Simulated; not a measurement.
# Sr2Be2O8, PBE: a self-consistent calculation at fixed positions

Program: an electronic-structure code (development build), plane waves with its own PAW datasets. The cell is a known structure type with other elements put in, at an estimated volume, with no exact symmetry. It was generated, and needn't be a real material.

## Input

Lengths are in Å, energies in eV and positions fractional. Keys for the starting density, mixing and convergence are left out.

```yaml
crystal:
  lattice:
    - [-0.0014726, 4.87523361, 0.00098274]
    - [4.89264026, -0.0014726, 0.00239096]
    - [2.44273469, 2.43570966, -5.78899401]
  atoms:
    - { symbol: Sr, position: [0.848642, 0.65565, 0.747907] }
    - { symbol: Sr, position: [0.141109, 0.398923, 0.261792] }
    - { symbol: Be, position: [0.384976, 0.109444, 0.736373] }
    - { symbol: Be, position: [0.625308, 0.846136, 0.255556] }
    - { symbol: O, position: [0.156593, 0.265993, 0.92697] }
    - { symbol: O, position: [0.774236, 0.922817, 0.421666] }
    - { symbol: O, position: [0.453348, 0.796265, 0.913222] }
    - { symbol: O, position: [0.312198, 0.660447, 0.400745] }
    - { symbol: O, position: [0.850584, 0.698346, 0.080395] }
    - { symbol: O, position: [0.220565, 0.03573, 0.616308] }
    - { symbol: O, position: [0.575427, 0.235166, 0.065842] }
    - { symbol: O, position: [0.722253, 0.338764, 0.600649] }
kpoints:
  mp_grid: { grid: [4, 4, 3], shift: [0.0, 0.5, 0.5] }
magnetization:
  spin_polarized: false
scf:
  occupations: { method: fermi_dirac }
hamiltonian:
  pseudopotentials: { kind: paw }
  xc: pbe
basis:
  ecutwfc: 420
```

## Result

- Free energy: -11803.5301 eV per cell, -983.6275 eV per atom (its zero depends on the PAW datasets)
- Energy extrapolated to zero smearing: -11803.2674 eV per cell
- Valence electrons: 72
- k-points at the start of the run: 24
- Spin: not polarised

Electrons near each atom are the smooth valence density's integral over a sphere (radii in Å: Sr 1.40, Be 1.31, O 0.95). The spheres may overlap, only waves up to 11 Å⁻¹ are summed, and the values aren't ionic charges.

| Atom | Electrons |
|---|---|
| Sr 1 | 8.53 |
| Sr 2 | 8.36 |
| Be 3 | 4.43 |
| Be 4 | 3.89 |
| O 5 | 5.33 |
| O 6 | 5.46 |
| O 7 | 5.51 |
| O 8 | 5.56 |
| O 9 | 5.47 |
| O 10 | 5.57 |
| O 11 | 5.37 |
| O 12 | 5.46 |

Long-wave Fourier components of the smooth valence density, as its integral over the cell times exp(-iG·r), in electrons:

| h k l | d, Å | Re | Im |
|---|---|---|---|
| 0 0 1 | 5.791 | 0.75 | 1.61 |
| 0 1 0 | 4.508 | -3.88 | 2.73 |
| 0 1 1 | 4.505 | -4.18 | 2.44 |
| 1 0 0 | 4.494 | 1.88 | 1.38 |
| 1 0 1 | 4.493 | -6.20 | -0.29 |
| 1 -1 0 | 3.454 | 1.31 | -0.46 |
| 1 1 1 | 3.452 | 2.45 | -0.63 |
| 0 1 -1 | 3.032 | -2.82 | -4.85 |
| 0 1 2 | 3.029 | -2.70 | -1.52 |
| 1 0 -1 | 3.027 | -0.14 | 0.38 |
| 1 0 2 | 3.026 | 2.12 | 0.21 |
| 1 -1 1 | 2.967 | 14.0 | -0.69 |
| 1 1 0 | 2.967 | -9.76 | -1.06 |
| 1 -1 -1 | 2.966 | -9.82 | -2.93 |

This state isn't known to be the ground state.
